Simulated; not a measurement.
# Pb2O2Br2, a composed functional: a self-consistent calculation at fixed positions

Program: an electronic-structure code (development build), plane waves with its own PAW datasets. The cell is a known structure type with other elements put in, then strained and with its atoms displaced. It was generated, and needn't be a real material.

## Input

Lengths are in Å, energies in eV and positions fractional. Keys for the starting density, mixing and convergence are left out.

```yaml
crystal:
  lattice:
    - [3.975528, 0.048831, 0.138643]
    - [0.048831, 3.984466, 0.028977]
    - [0.286836, 0.05995, 8.428458]
  atoms:
    - { symbol: Pb, position: [0.031819, 0.52745, 0.162896] }
    - { symbol: Pb, position: [0.521962, 0.038122, 0.848452] }
    - { symbol: O, position: [0.971005, 0.022553, 0.008976] }
    - { symbol: O, position: [0.478567, 0.507403, 0.00203] }
    - { symbol: Br, position: [0.043279, 0.53542, 0.652014] }
    - { symbol: Br, position: [0.516654, 0.029034, 0.353797] }
kpoints:
  mp_grid: { grid: [5, 5, 2], shift: [0.0, 0.0, 0.5] }
magnetization:
  spin_polarized: false
scf:
  occupations: { method: cold, width: 0.0197 }
  lower_state_search: "off"
hamiltonian:
  pseudopotentials: { kind: paw }
  xc: { exchange: { pbe: 0.45, b88: 0.55 }, correlation: lyp }
basis:
  ecutwfc: 420
```

## Result

- Free energy: -30545.8637 eV per cell, -5090.9773 eV per atom (its zero depends on the PAW datasets)
- Energy extrapolated to zero smearing: -30545.8638 eV per cell
- Valence electrons: 54
- k-points at the start of the run: 25
- Spin: not polarised

Electrons near each atom are the smooth valence density's integral over a sphere (radii in Å: Pb 1.40, O 0.95, Br 1.40). The spheres may overlap, only waves up to 11 Å⁻¹ are summed, and the values aren't ionic charges.

| Atom | Electrons |
|---|---|
| Pb 1 | 11.86 |
| Pb 2 | 11.83 |
| O 3 | 5.55 |
| O 4 | 5.59 |
| Br 5 | 5.98 |
| Br 6 | 5.98 |

Long-wave Fourier components of the smooth valence density, as its integral over the cell times exp(-iG·r), in electrons:

| h k l | d, Å | Re | Im |
|---|---|---|---|
| 0 0 1 | 8.413 | 18.1 | -0.75 |
| 0 0 2 | 4.206 | 0.12 | -0.09 |
| 0 1 0 | 3.983 | -0.14 | -0.93 |
| 1 0 0 | 3.968 | -0.27 | -0.99 |
| 1 0 1 | 3.688 | -1.67 | -8.28 |
| 0 1 1 | 3.619 | 1.95 | 7.11 |
| 0 1 -1 | 3.582 | -1.41 | -8.98 |
| 1 0 -1 | 3.497 | 0.78 | 8.83 |
| 1 0 2 | 2.990 | -4.30 | -18.3 |
| 0 1 2 | 2.911 | 4.72 | 17.1 |
| 0 1 -2 | 2.873 | -2.55 | -17.7 |
| 1 1 0 | 2.845 | -9.19 | 7.64 |
| 0 0 3 | 2.804 | -0.39 | 0.32 |
| 1 0 -2 | 2.792 | 1.79 | 18.1 |

This state isn't known to be the ground state.
